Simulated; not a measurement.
# Ir4B3SiCu4, PBEsol: a self-consistent calculation at fixed positions

Program: an electronic-structure code (development build), plane waves with its own PAW datasets. The cell is a crystal's, with a point defect. It was generated, and needn't be a real material.

## Input

Lengths are in Å, energies in eV and positions fractional. Keys for the starting density, mixing and convergence are left out.

```yaml
crystal:
  lattice:
    - [-0.000284, 4.369865, 3.244613]
    - [0.000795, -4.369347, 3.243916]
    - [4.983072, -0.000875, -3.243872]
  atoms:
    - { symbol: Ir, position: [0.628769, 0.618227, 0.259675] }
    - { symbol: Ir, position: [0.354115, 0.379683, 0.726268] }
    - { symbol: Ir, position: [0.150055, 0.603389, 0.231403] }
    - { symbol: Ir, position: [0.364669, 0.902705, 0.768185] }
    - { symbol: B, position: [0.706685, 0.324071, 0.978658] }
    - { symbol: B, position: [0.351323, 0.733017, 0.020779] }
    - { symbol: B, position: [0.488076, 0.59189, 0.537205] }
    - { symbol: Si, position: [0.071693, 0.940584, 0.46583] }
    - { symbol: Cu, position: [0.851848, 0.529615, 0.715972] }
    - { symbol: Cu, position: [0.810349, 0.144674, 0.266081] }
    - { symbol: Cu, position: [0.904441, 0.084902, 0.774647] }
    - { symbol: Cu, position: [0.294408, 0.114993, 0.217866] }
kpoints:
  mp_grid: { grid: [4, 4, 4], shift: [0.0, 0.0, 0.0] }
magnetization:
  spin_polarized: false
scf:
  occupations: { method: fermi_dirac }
  lower_state_search: "off"
hamiltonian:
  pseudopotentials: { kind: paw }
  xc: pbesol
basis:
  ecutwfc: 420
```

## Result

- Free energy: -74630.7886 eV per cell, -6219.2324 eV per atom (its zero depends on the PAW datasets)
- Energy extrapolated to zero smearing: -74630.7306 eV per cell
- Valence electrons: 157
- k-points at the start of the run: 36
- Spin: not polarised

Electrons near each atom are the smooth valence density's integral over a sphere (radii in Å: Ir 1.40, B 1.15, Si 1.40, Cu 1.40). The spheres may overlap, only waves up to 11 Å⁻¹ are summed, and the values aren't ionic charges.

| Atom | Electrons |
|---|---|
| Ir 1 | 16.67 |
| Ir 2 | 16.71 |
| Ir 3 | 16.63 |
| Ir 4 | 16.67 |
| B 5 | 3.26 |
| B 6 | 3.47 |
| B 7 | 3.39 |
| Si 8 | 5.84 |
| Cu 9 | 18.74 |
| Cu 10 | 18.78 |
| Cu 11 | 18.76 |
| Cu 12 | 18.80 |

Long-wave Fourier components of the smooth valence density, as its integral over the cell times exp(-iG·r), in electrons:

| h k l | d, Å | Re | Im |
|---|---|---|---|
| 0 0 1 | 4.983 | 0.73 | -0.29 |
| 1 0 -1 | 4.617 | 2.40 | -11.7 |
| 0 1 0 | 4.617 | 0.86 | -11.8 |
| 1 0 0 | 4.617 | 5.28 | -0.27 |
| 0 1 -1 | 4.616 | 7.31 | 1.77 |
| 1 -1 0 | 4.370 | -0.66 | 0.93 |
| 1 -1 -1 | 3.286 | -7.05 | 0.11 |
| 1 -1 1 | 3.285 | -2.21 | 1.74 |
| 1 1 -1 | 3.244 | -4.45 | -0.33 |
| 0 1 1 | 2.801 | 4.46 | -7.36 |
| 1 0 -2 | 2.801 | 0.09 | -5.91 |
| 1 0 1 | 2.801 | -6.83 | 1.72 |
| 0 1 -2 | 2.801 | -4.96 | 1.84 |
| 1 1 0 | 2.719 | 7.66 | -13.5 |

This state isn't known to be the ground state.
